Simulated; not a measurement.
# Ag2Se4Al, PBEsol: a self-consistent calculation at fixed positions

Program: an electronic-structure code (development build), plane waves with its own PAW datasets. The cell is a crystal's, with a point defect. It was generated, and needn't be a real material.

## Input

Lengths are in Å, energies in eV and positions fractional. Keys for the starting density, mixing and convergence are left out.

```yaml
crystal:
  lattice:
    - [0.013668, 5.862925, -0.033221]
    - [5.954169, 0.013668, -0.057334]
    - [3.03566, 2.968277, -5.459259]
  atoms:
    - { symbol: Ag, position: [0.992735, 0.99961, 0.996063] }
    - { symbol: Ag, position: [0.709833, 0.209366, 0.547675] }
    - { symbol: Se, position: [0.386081, 0.39163, 0.75473] }
    - { symbol: Se, position: [0.631114, 0.115748, 0.239563] }
    - { symbol: Se, position: [0.886775, 0.797834, 0.72675] }
    - { symbol: Se, position: [0.155398, 0.621274, 0.239221] }
    - { symbol: Al, position: [0.464929, 0.476718, 0.035511] }
kpoints:
  mp_grid: { grid: [4, 4, 4], shift: [0.0, 0.0, 0.0] }
magnetization:
  spin_polarized: false
scf:
  occupations: { method: fermi_dirac }
  lower_state_search: "off"
hamiltonian:
  pseudopotentials: { kind: paw }
  xc: pbesol
basis:
  ecutwfc: 420
```

## Result

- Free energy: -37265.8960 eV per cell, -5323.6994 eV per atom (its zero depends on the PAW datasets)
- Energy extrapolated to zero smearing: -37265.7910 eV per cell
- Valence electrons: 105
- k-points at the start of the run: 36
- Spin: not polarised

Electrons near each atom are the smooth valence density's integral over a sphere (radii in Å: Ag 1.40, Se 1.40, Al 1.40). The spheres may overlap, only waves up to 11 Å⁻¹ are summed, and the values aren't ionic charges.

| Atom | Electrons |
|---|---|
| Ag 1 | 18.06 |
| Ag 2 | 18.04 |
| Se 3 | 14.98 |
| Se 4 | 14.97 |
| Se 5 | 14.83 |
| Se 6 | 15.01 |
| Al 7 | 2.36 |

Long-wave Fourier components of the smooth valence density, as its integral over the cell times exp(-iG·r), in electrons:

| h k l | d, Å | Re | Im |
|---|---|---|---|
| 0 0 1 | 5.413 | 2.66 | 4.81 |
| 0 1 1 | 5.259 | 10.5 | 7.73 |
| 1 0 1 | 5.179 | 10.7 | -15.2 |
| 0 1 0 | 5.175 | 12.4 | -11.0 |
| 1 0 0 | 5.131 | 9.00 | 14.7 |
| 1 1 1 | 4.186 | 3.51 | -6.26 |
| 1 -1 0 | 4.168 | -0.59 | -1.56 |
| 1 1 2 | 3.346 | 33.7 | -43.1 |
| 1 -1 -1 | 3.311 | 15.1 | -38.4 |
| 1 -1 1 | 3.294 | 33.4 | 41.7 |
| 1 1 0 | 3.278 | 24.7 | 51.8 |
| 0 1 2 | 3.112 | 16.8 | -16.2 |
| 1 0 2 | 3.088 | 20.6 | 11.9 |
| 0 1 -1 | 3.060 | 7.98 | 14.2 |

This state isn't known to be the ground state.
